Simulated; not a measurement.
# GeTe, a composed functional: a self-consistent calculation at fixed positions

Program: an electronic-structure code (development build), plane waves with its own PAW datasets. The cell matches entry 1539475 of the Crystallography Open Database, at 0.997 times its volume per atom.

## Input

Lengths are in Å, energies in eV and positions fractional. Keys for the starting density, mixing and convergence are left out.

```yaml
crystal:
  lattice:
    - [0.0, 3.00343, 3.00343]
    - [3.00343, 0.0, 3.00343]
    - [3.00343, 3.00343, 0.0]
  atoms:
    - { symbol: Ge, position: [0.0, 0.0, 0.0] }
    - { symbol: Te, position: [0.5, 0.5, 0.5] }
kpoints:
  mp_grid: { grid: [5, 5, 5], shift: [0.0, 0.0, 0.0] }
magnetization:
  spin_polarized: false
scf:
  occupations: { method: fermi_dirac }
  lower_state_search: "off"
hamiltonian:
  pseudopotentials: { kind: paw }
  xc: { exchange: r2scan, correlation: pbesol }
basis:
  ecutwfc: 500
```

## Result

- Free energy: -11312.4548 eV per cell, -5656.2274 eV per atom (its zero depends on the PAW datasets)
- Energy extrapolated to zero smearing: -11312.4506 eV per cell
- Valence electrons: 30
- k-points at the start of the run: 10
- Spin: not polarised

Electrons near each atom are the smooth valence density's integral over a sphere (radii in Å: Ge 1.40, Te 1.40). The spheres may overlap, only waves up to 11 Å⁻¹ are summed, and the values aren't ionic charges.

| Atom | Electrons |
|---|---|
| Ge 1 | 12.57 |
| Te 2 | 14.08 |

Long-wave Fourier components of the smooth valence density, as its integral over the cell times exp(-iG·r), in electrons:

| h k l | d, Å | Re | Im |
|---|---|---|---|
| 0 0 1 | 3.468 | -0.21 | 0.00 |
| 0 1 0 | 3.468 | -0.21 | 0.00 |
| 1 0 0 | 3.468 | -0.21 | 0.00 |
| 1 1 1 | 3.468 | -0.21 | 0.00 |
| 0 1 1 | 3.003 | 19.0 | 0.00 |
| 1 0 1 | 3.003 | 19.0 | 0.00 |
| 1 1 0 | 3.003 | 19.0 | 0.00 |
| 0 1 -1 | 2.124 | 14.1 | 0.00 |
| 1 0 -1 | 2.124 | 14.1 | 0.00 |
| 1 1 2 | 2.124 | 14.1 | 0.00 |
| 1 2 1 | 2.124 | 14.1 | 0.00 |
| 1 -1 0 | 2.124 | 14.1 | 0.00 |
| 2 1 1 | 2.124 | 14.1 | 0.00 |
| 0 1 2 | 1.811 | 1.56 | 0.00 |

This state isn't known to be the ground state.
